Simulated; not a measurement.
# CsZn4As3, PBE: a self-consistent calculation at fixed positions

Program: an electronic-structure code (development build), plane waves with its own PAW datasets. The cell is a known structure type with other elements put in, at an estimated volume. It was generated, and needn't be a real material.

## Input

Lengths are in Å, energies in eV and positions fractional. Keys for the starting density, mixing and convergence are left out.

```yaml
crystal:
  lattice:
    - [4.109415, 0.0, 0.0]
    - [0.0, 4.109415, 0.0]
    - [0.0, 0.0, 10.20113]
  atoms:
    - { symbol: Cs, position: [0.0, 0.0, 0.5] }
    - { symbol: Zn, position: [0.0, 0.5, 0.15912] }
    - { symbol: Zn, position: [0.5, 0.0, 0.15912] }
    - { symbol: Zn, position: [0.0, 0.5, 0.84088] }
    - { symbol: Zn, position: [0.5, 0.0, 0.84088] }
    - { symbol: As, position: [0.5, 0.5, 0.29233] }
    - { symbol: As, position: [0.5, 0.5, 0.70767] }
    - { symbol: As, position: [0.0, 0.0, 0.0] }
kpoints:
  mp_grid: { grid: [5, 5, 2], shift: [0.5, 0.5, 0.0] }
magnetization:
  spin_polarized: false
scf:
  occupations: { method: gaussian, width: 0.0137 }
  lower_state_search: "off"
hamiltonian:
  pseudopotentials: { kind: paw }
  xc: pbe
basis:
  ecutwfc: 420
```

## Result

- Free energy: -33517.5268 eV per cell, -4189.6908 eV per atom (its zero depends on the PAW datasets)
- Energy extrapolated to zero smearing: -33517.5268 eV per cell
- Valence electrons: 102
- k-points at the start of the run: 12
- Spin: not polarised

Electrons near each atom are the smooth valence density's integral over a sphere (radii in Å: Cs 1.40, Zn 1.40, As 1.40). The spheres may overlap, only waves up to 11 Å⁻¹ are summed, and the values aren't ionic charges.

| Atom | Electrons |
|---|---|
| Cs 1 | 6.67 |
| Zn 2 | 11.35 |
| Zn 3 | 11.35 |
| Zn 4 | 11.35 |
| Zn 5 | 11.35 |
| As 6 | 14.24 |
| As 7 | 14.24 |
| As 8 | 14.35 |

Long-wave Fourier components of the smooth valence density, as its integral over the cell times exp(-iG·r), in electrons:

| h k l | d, Å | Re | Im |
|---|---|---|---|
| 0 0 1 | 10.201 | 23.7 | 0.00 |
| 0 0 2 | 5.101 | -20.8 | 0.00 |
| 0 1 0 | 4.109 | -7.29 | 0.00 |
| 1 0 0 | 4.109 | -7.29 | 0.00 |
| 0 1 1 | 3.812 | 13.3 | 0.00 |
| 0 1 -1 | 3.812 | 13.3 | 0.00 |
| 1 0 1 | 3.812 | 13.3 | 0.00 |
| 1 0 -1 | 3.812 | 13.3 | 0.00 |
| 0 0 3 | 3.400 | -12.7 | 0.00 |
| 0 1 2 | 3.200 | 32.0 | 0.00 |
| 0 1 -2 | 3.200 | 32.0 | 0.00 |
| 1 0 2 | 3.200 | 32.0 | 0.00 |
| 1 0 -2 | 3.200 | 32.0 | 0.00 |
| 1 1 0 | 2.906 | -0.61 | 0.00 |

This state isn't known to be the ground state.
